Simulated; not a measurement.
# K4F10Sb2, a composed functional: a self-consistent calculation at fixed positions

Program: an electronic-structure code (development build), plane waves with its own PAW datasets. The cell is strained, with displaced atoms. It was generated, and needn't be a real material.

## Input

Lengths are in Å, energies in eV and positions fractional. Keys for the starting density, mixing and convergence are left out.

```yaml
crystal:
  lattice:
    - [6.491088, 0.052109, -0.003452]
    - [3.188573, -6.95109, 0.034712]
    - [0.003588, 0.034637, -6.699799]
  atoms:
    - { symbol: K, position: [0.744799, 0.500116, 0.763303] }
    - { symbol: K, position: [0.249138, 0.502883, 0.256686] }
    - { symbol: F, position: [0.368481, 0.752487, 0.952648] }
    - { symbol: F, position: [0.647705, 0.239879, 0.456817] }
    - { symbol: F, position: [0.128916, 0.23288, 0.041996] }
    - { symbol: F, position: [0.890555, 0.760035, 0.544081] }
    - { symbol: F, position: [0.637525, 0.232525, 0.035004] }
    - { symbol: F, position: [0.35611, 0.765878, 0.53249] }
    - { symbol: F, position: [0.890725, 0.765167, 0.95868] }
    - { symbol: F, position: [0.099778, 0.233245, 0.470218] }
    - { symbol: F, position: [0.219787, 0.53988, 0.750262] }
    - { symbol: F, position: [0.7627, 0.467252, 0.245674] }
    - { symbol: K, position: [0.570413, 0.86935, 0.247519] }
    - { symbol: K, position: [0.427534, 0.140998, 0.746747] }
    - { symbol: Sb, position: [0.085452, 0.816045, 0.754731] }
    - { symbol: Sb, position: [0.907254, 0.183036, 0.242738] }
kpoints:
  mp_grid: { grid: [3, 3, 3], shift: [0.0, 0.0, 0.5] }
magnetization:
  spin_polarized: false
scf:
  occupations: { method: fermi_dirac, width: 0.062 }
  lower_state_search: "off"
hamiltonian:
  pseudopotentials: { kind: paw }
  xc: { exchange: { b88: 0.41, rpbe: 0.59 }, correlation: pbe }
basis:
  ecutwfc: 420
```

## Result

- Free energy: -27280.5626 eV per cell, -1705.0352 eV per atom (its zero depends on the PAW datasets)
- Energy extrapolated to zero smearing: -27280.5626 eV per cell
- Valence electrons: 136
- k-points at the start of the run: 14
- Spin: not polarised

Electrons near each atom are the smooth valence density's integral over a sphere (radii in Å: K 1.40, F 0.96, Sb 1.40). The spheres may overlap, only waves up to 11 Å⁻¹ are summed, and the values aren't ionic charges.

| Atom | Electrons |
|---|---|
| K 1 | 7.80 |
| K 2 | 7.79 |
| F 3 | 6.70 |
| F 4 | 6.71 |
| F 5 | 6.71 |
| F 6 | 6.72 |
| F 7 | 6.70 |
| F 8 | 6.69 |
| F 9 | 6.74 |
| F 10 | 6.71 |
| F 11 | 6.76 |
| F 12 | 6.73 |
| K 13 | 7.82 |
| K 14 | 7.83 |
| Sb 15 | 13.32 |
| Sb 16 | 13.17 |

Long-wave Fourier components of the smooth valence density, as the integral over the cell of the density times exp(-iG·r), in electrons:

| h k l | d, Å | Re | Im |
|---|---|---|---|
| 0 1 0 | 6.976 | -3.40 | 0.20 |
| 0 0 1 | 6.699 | 1.27 | 0.64 |
| 1 0 0 | 5.922 | 12.7 | 0.43 |
| 1 1 0 | 5.849 | 12.8 | 0.90 |
| 0 1 -1 | 4.857 | 26.1 | 0.34 |
| 0 1 1 | 4.807 | -26.3 | -0.54 |
| 1 0 1 | 4.449 | 17.0 | 1.81 |
| 1 0 -1 | 4.425 | -18.4 | -0.46 |
| 1 1 -1 | 4.414 | 17.3 | 1.09 |
| 1 1 1 | 4.398 | -18.2 | -0.26 |
| 1 -1 0 | 3.810 | -12.5 | -0.47 |
| 1 2 0 | 3.752 | -14.1 | 0.12 |
| 0 2 0 | 3.488 | -38.8 | -1.99 |
| 0 0 2 | 3.350 | -11.6 | 0.86 |

This state isn't known to be the ground state.
